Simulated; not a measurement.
# W3Ga3Dy3, PBE +U: a self-consistent calculation at fixed positions

Program: an electronic-structure code (development build), plane waves with its own PAW datasets. The cell is a known structure type with other elements put in, at an estimated volume. It was generated, and needn't be a real material.

## Input

Lengths are in Å, energies in eV and positions fractional. Keys for the starting density, mixing and convergence are left out.

```yaml
crystal:
  lattice:
    - [3.60934022, 6.25155804, 0.0]
    - [-3.60934022, 6.25155804, 0.0]
    - [0.0, 0.0, 4.37955503]
  atoms:
    - { symbol: W, position: [0.2444, 0.7556, 0.5] }
    - { symbol: W, position: [0.7556, 0.0, 0.5] }
    - { symbol: W, position: [0.0, 0.2444, 0.5] }
    - { symbol: Ga, position: [0.0, 0.0, 0.0] }
    - { symbol: Ga, position: [0.3333, 0.3334, 0.5] }
    - { symbol: Ga, position: [0.6667, 0.6666, 0.5] }
    - { symbol: Dy, position: [0.57582, 0.42418, 0.0] }
    - { symbol: Dy, position: [0.42418, 0.0, 0.0] }
    - { symbol: Dy, position: [0.0, 0.57582, 0.0] }
kpoints:
  mp_grid: { grid: [3, 3, 4], shift: [0.0, 0.0, 0.5] }
magnetization:
  spin_polarized: true
scf:
  occupations: { method: fermi_dirac }
hamiltonian:
  pseudopotentials: { kind: paw }
  xc: pbe
  hubbard:
    projectors: all-electron-ortho-atomic
    sites: [{ species: Dy, l: f, u_eff: 2.57 }]
basis:
  ecutwfc: 420
```

## Result

- Free energy: -74316.9228 eV per cell, -8257.4359 eV per atom (its zero depends on the PAW datasets)
- Energy extrapolated to zero smearing: -74316.7474 eV per cell
- Valence electrons: 141
- k-points at the start of the run: 18 (the crystal's symmetry wasn't imposed)
- Spin: collinear
- Total spin moment of the cell: about 14.9 μB

Electrons near each atom are the smooth valence density's integral over a sphere (radii in Å: W 1.40, Ga 1.40, Dy 1.40). The spheres may overlap, only waves up to 11 Å⁻¹ are summed, and the values aren't ionic charges. The spin moments are the program's own, from other spheres that don't overlap.

| Atom | Electrons | Spin moment, μB |
|---|---|---|
| W 1 | 12.07 | -0.10 |
| W 2 | 12.07 | -0.10 |
| W 3 | 12.07 | -0.10 |
| Ga 4 | 12.24 | 0.01 |
| Ga 5 | 12.25 | 0.00 |
| Ga 6 | 12.26 | 0.00 |
| Dy 7 | 17.75 | 4.99 |
| Dy 8 | 17.75 | 4.99 |
| Dy 9 | 17.75 | 4.99 |

Long-wave Fourier components of the smooth valence density, as its integral over the cell times exp(-iG·r), in electrons:

| h k l | d, Å | Re | Im |
|---|---|---|---|
| 0 1 0 | 6.252 | -0.90 | 0.00 |
| 1 0 0 | 6.252 | -0.89 | 0.00 |
| 1 1 0 | 6.252 | -0.89 | 0.00 |
| 0 0 1 | 4.380 | 5.40 | 0.00 |
| 1 -1 0 | 3.609 | 4.87 | -7.51 |
| 1 2 0 | 3.609 | 4.87 | -7.51 |
| 2 1 0 | 3.609 | 4.87 | 7.51 |
| 0 1 1 | 3.587 | -0.29 | 0.00 |
| 0 1 -1 | 3.587 | -0.29 | 0.00 |
| 1 0 1 | 3.587 | -0.30 | 0.00 |
| 1 0 -1 | 3.587 | -0.30 | 0.00 |
| 1 1 1 | 3.587 | -0.30 | 0.00 |
| 1 1 -1 | 3.587 | -0.30 | 0.00 |
| 0 2 0 | 3.126 | 20.2 | 0.00 |

This state isn't known to be the ground state. An open f shell has many self-consistent states, and a run often ends in a higher one.
